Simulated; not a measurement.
# NiTl2O2, a composed functional: a self-consistent calculation at fixed positions

Program: an electronic-structure code (development build), plane waves with its own PAW datasets. The cell is a known structure type with other elements put in, at an estimated volume. It was generated, and needn't be a real material.

## Input

Lengths are in Å, energies in eV and positions fractional. Keys for the starting density, mixing and convergence are left out.

```yaml
crystal:
  lattice:
    - [3.21585727, 0.0, 0.0]
    - [-1.60792863, 2.78501573, 0.0]
    - [-1.60792863, 0.92833891, 8.82405893]
  atoms:
    - { symbol: Ni, position: [0.0, 0.0, 0.0], spin: 2.0 }
    - { symbol: Tl, position: [0.21395, 0.78605, 0.64185] }
    - { symbol: Tl, position: [0.78605, 0.21395, 0.35815] }
    - { symbol: O, position: [0.37589, 0.62411, 0.12767] }
    - { symbol: O, position: [0.62411, 0.37589, 0.87233] }
kpoints:
  mp_grid: { grid: [6, 6, 2], shift: [0, 0, 0] }
magnetization:
  spin_polarized: true
scf:
  occupations: { method: fermi_dirac }
hamiltonian:
  pseudopotentials: { kind: paw }
  xc: { exchange: pbe, correlation: pbe, exx: { coeff: 0.336 } }
basis:
  ecutwfc: 420
```

## Result

- Free energy: -29858.7950 eV per cell, -5971.7590 eV per atom (its zero depends on the PAW datasets)
- Energy extrapolated to zero smearing: -29858.7940 eV per cell
- Valence electrons: 56
- k-points at the start of the run: 26
- Spin: collinear
- Total spin moment of the cell: about 2.0 μB

Electrons near each atom are the smooth valence density's integral over a sphere (radii in Å: Ni 1.38, Tl 1.40, O 0.95). The spheres may overlap, only waves up to 11 Å⁻¹ are summed, and the values aren't ionic charges. The spin moments are the program's own, from other spheres that don't overlap.

| Atom | Electrons | Spin moment, μB |
|---|---|---|
| Ni 1 | 17.15 | 1.76 |
| Tl 2 | 11.25 | 0.02 |
| Tl 3 | 11.25 | 0.02 |
| O 4 | 5.57 | 0.04 |
| O 5 | 5.57 | 0.04 |

Long-wave Fourier components of the smooth valence density, as its integral over the cell times exp(-iG·r), in electrons:

| h k l | d, Å | Re | Im |
|---|---|---|---|
| 0 0 1 | 8.824 | 10.5 | 0.00 |
| 0 0 2 | 4.412 | 11.2 | 0.00 |
| 0 0 3 | 2.941 | 18.4 | 0.00 |
| 1 0 0 | 2.770 | 9.72 | 0.00 |
| 1 -1 -1 | 2.770 | 9.72 | 0.00 |
| 0 1 0 | 2.770 | 9.72 | 0.00 |
| 1 0 -1 | 2.725 | 1.78 | 0.00 |
| 0 1 1 | 2.725 | 1.78 | 0.00 |
| 1 -1 0 | 2.725 | 1.78 | 0.00 |
| 1 0 1 | 2.567 | 11.5 | 0.00 |
| 1 -1 -2 | 2.567 | 11.5 | 0.00 |
| 0 1 -1 | 2.567 | 11.5 | 0.00 |
| 0 1 2 | 2.465 | 27.6 | 0.00 |
| 1 0 -2 | 2.465 | 27.6 | 0.00 |

This state isn't known to be the ground state.
